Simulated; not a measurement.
# K3Ag3As2, r2SCAN: a self-consistent calculation at fixed positions

Program: an electronic-structure code (development build), plane waves with its own PAW datasets. The cell matches entry 7209371 of the Crystallography Open Database, at 1.009 times its volume per atom.

## Input

Lengths are in Å, energies in eV and positions fractional. Keys for the starting density, mixing and convergence are left out.

```yaml
crystal:
  lattice:
    - [3.004051, 5.203167, 0.0]
    - [-3.004051, 5.203167, 0.0]
    - [-3.004051, 1.734386, 7.138177]
  atoms:
    - { symbol: K, position: [0.5, 0.0, 0.5] }
    - { symbol: Ag, position: [0.5, 0.5, 0.0] }
    - { symbol: Ag, position: [0.0, 0.5, 0.0] }
    - { symbol: Ag, position: [0.5, 0.0, 0.0] }
    - { symbol: K, position: [0.0926, 0.8148, 0.2778] }
    - { symbol: K, position: [0.9074, 0.1852, 0.7222] }
    - { symbol: As, position: [0.7544, 0.4912, 0.2632] }
    - { symbol: As, position: [0.2456, 0.5088, 0.7368] }
kpoints:
  mp_grid: { grid: [4, 4, 3], shift: [0.0, 0.0, 0.5] }
magnetization:
  spin_polarized: false
scf:
  occupations: { method: fermi_dirac, width: 0.0675 }
  lower_state_search: "off"
hamiltonian:
  pseudopotentials: { kind: paw }
  xc: r2scan
basis:
  ecutwfc: 500
```

## Result

- Free energy: -37171.9789 eV per cell, -4646.4974 eV per atom (its zero depends on the PAW datasets)
- Energy extrapolated to zero smearing: -37171.9789 eV per cell
- Valence electrons: 114
- k-points at the start of the run: 17
- Spin: not polarised

Electrons near each atom are the smooth valence density's integral over a sphere (radii in Å: K 1.40, Ag 1.40, As 1.40). The spheres may overlap, only waves up to 11 Å⁻¹ are summed, and the values aren't ionic charges.

| Atom | Electrons |
|---|---|
| K 1 | 7.80 |
| Ag 2 | 18.13 |
| Ag 3 | 18.13 |
| Ag 4 | 18.13 |
| K 5 | 7.84 |
| K 6 | 7.84 |
| As 7 | 14.13 |
| As 8 | 14.13 |

Long-wave Fourier components of the smooth valence density, as its integral over the cell times exp(-iG·r), in electrons:

| h k l | d, Å | Re | Im |
|---|---|---|---|
| 0 0 1 | 7.138 | 39.8 | 0.00 |
| 0 1 1 | 5.056 | -10.8 | 0.00 |
| 1 0 0 | 5.056 | -10.8 | 0.00 |
| 1 1 0 | 5.056 | -10.8 | 0.00 |
| 0 1 0 | 4.680 | -29.1 | 0.00 |
| 1 0 -1 | 4.680 | -29.1 | 0.00 |
| 1 1 1 | 4.680 | -29.1 | 0.00 |
| 0 1 2 | 3.731 | 6.13 | 0.00 |
| 1 0 1 | 3.731 | 6.13 | 0.00 |
| 1 1 -1 | 3.731 | 6.13 | 0.00 |
| 0 0 2 | 3.569 | 14.9 | 0.00 |
| 0 1 -1 | 3.307 | -26.5 | 0.00 |
| 1 0 -2 | 3.307 | -26.5 | 0.00 |
| 1 1 2 | 3.307 | -26.5 | 0.00 |

This state isn't known to be the ground state.
